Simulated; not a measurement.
# Cs4In6, PBE: a self-consistent calculation at fixed positions

Program: an electronic-structure code (development build), plane waves with its own PAW datasets. The cell matches entry 1525490 of the Crystallography Open Database, at 1.024 times its volume per atom.

## Input

Lengths are in Å, energies in eV and positions fractional. Keys for the starting density, mixing and convergence are left out.

```yaml
crystal:
  lattice:
    - [0.0, 6.96543, 0.0]
    - [6.96543, 0.0, 0.0]
    - [3.482715, 3.482715, -8.322227]
  atoms:
    - { symbol: Cs, position: [0.25, 0.75, 0.5] }
    - { symbol: In, position: [0.9941, 0.2891, 0.0118] }
    - { symbol: In, position: [0.7109, 0.0059, 0.9882] }
    - { symbol: In, position: [0.9941, 0.6991, 0.0118] }
    - { symbol: In, position: [0.3009, 0.0059, 0.9882] }
    - { symbol: In, position: [0.1398, 0.1398, 0.7204] }
    - { symbol: In, position: [0.8602, 0.8602, 0.2796] }
    - { symbol: Cs, position: [0.388, 0.388, 0.224] }
    - { symbol: Cs, position: [0.612, 0.612, 0.776] }
    - { symbol: Cs, position: [0.75, 0.25, 0.5] }
kpoints:
  mp_grid: { grid: [3, 3, 2], shift: [0.5, 0.5, 0.0] }
magnetization:
  spin_polarized: false
scf:
  occupations: { method: fermi_dirac, width: 0.0928 }
  lower_state_search: "off"
hamiltonian:
  pseudopotentials: { kind: paw }
  xc: pbe
basis:
  ecutwfc: 420
```

## Result

- Free energy: -56271.7179 eV per cell, -5627.1718 eV per atom (its zero depends on the PAW datasets)
- Energy extrapolated to zero smearing: -56271.7035 eV per cell
- Valence electrons: 114
- k-points at the start of the run: 8
- Spin: not polarised

Electrons near each atom are the smooth valence density's integral over a sphere (radii in Å: Cs 1.40, In 1.40). The spheres may overlap, only waves up to 11 Å⁻¹ are summed, and the values aren't ionic charges.

| Atom | Electrons |
|---|---|
| Cs 1 | 6.69 |
| In 2 | 11.48 |
| In 3 | 11.48 |
| In 4 | 11.48 |
| In 5 | 11.48 |
| In 6 | 11.42 |
| In 7 | 11.42 |
| Cs 8 | 6.69 |
| Cs 9 | 6.69 |
| Cs 10 | 6.69 |

Long-wave Fourier components of the smooth valence density, as the integral over the cell of the density times exp(-iG·r), in electrons:

| h k l | d, Å | Re | Im |
|---|---|---|---|
| 0 0 1 | 8.322 | 30.8 | 0.00 |
| 0 1 0 | 6.426 | 20.6 | -1.09 |
| 0 1 1 | 6.426 | 20.6 | 1.09 |
| 1 0 0 | 6.426 | 20.6 | 1.09 |
| 1 0 1 | 6.426 | 20.6 | -1.09 |
| 1 1 1 | 4.925 | 9.16 | 0.00 |
| 1 -1 0 | 4.925 | 9.17 | 0.00 |
| 0 1 2 | 4.340 | 1.88 | 2.78 |
| 0 1 -1 | 4.340 | 1.88 | -2.78 |
| 1 0 2 | 4.340 | 1.88 | -2.78 |
| 1 0 -1 | 4.340 | 1.88 | 2.78 |
| 1 1 0 | 4.239 | -3.05 | 0.00 |
| 1 1 2 | 4.239 | -3.05 | 0.00 |
| 1 -1 1 | 4.239 | -3.06 | 0.00 |

This state isn't known to be the ground state.
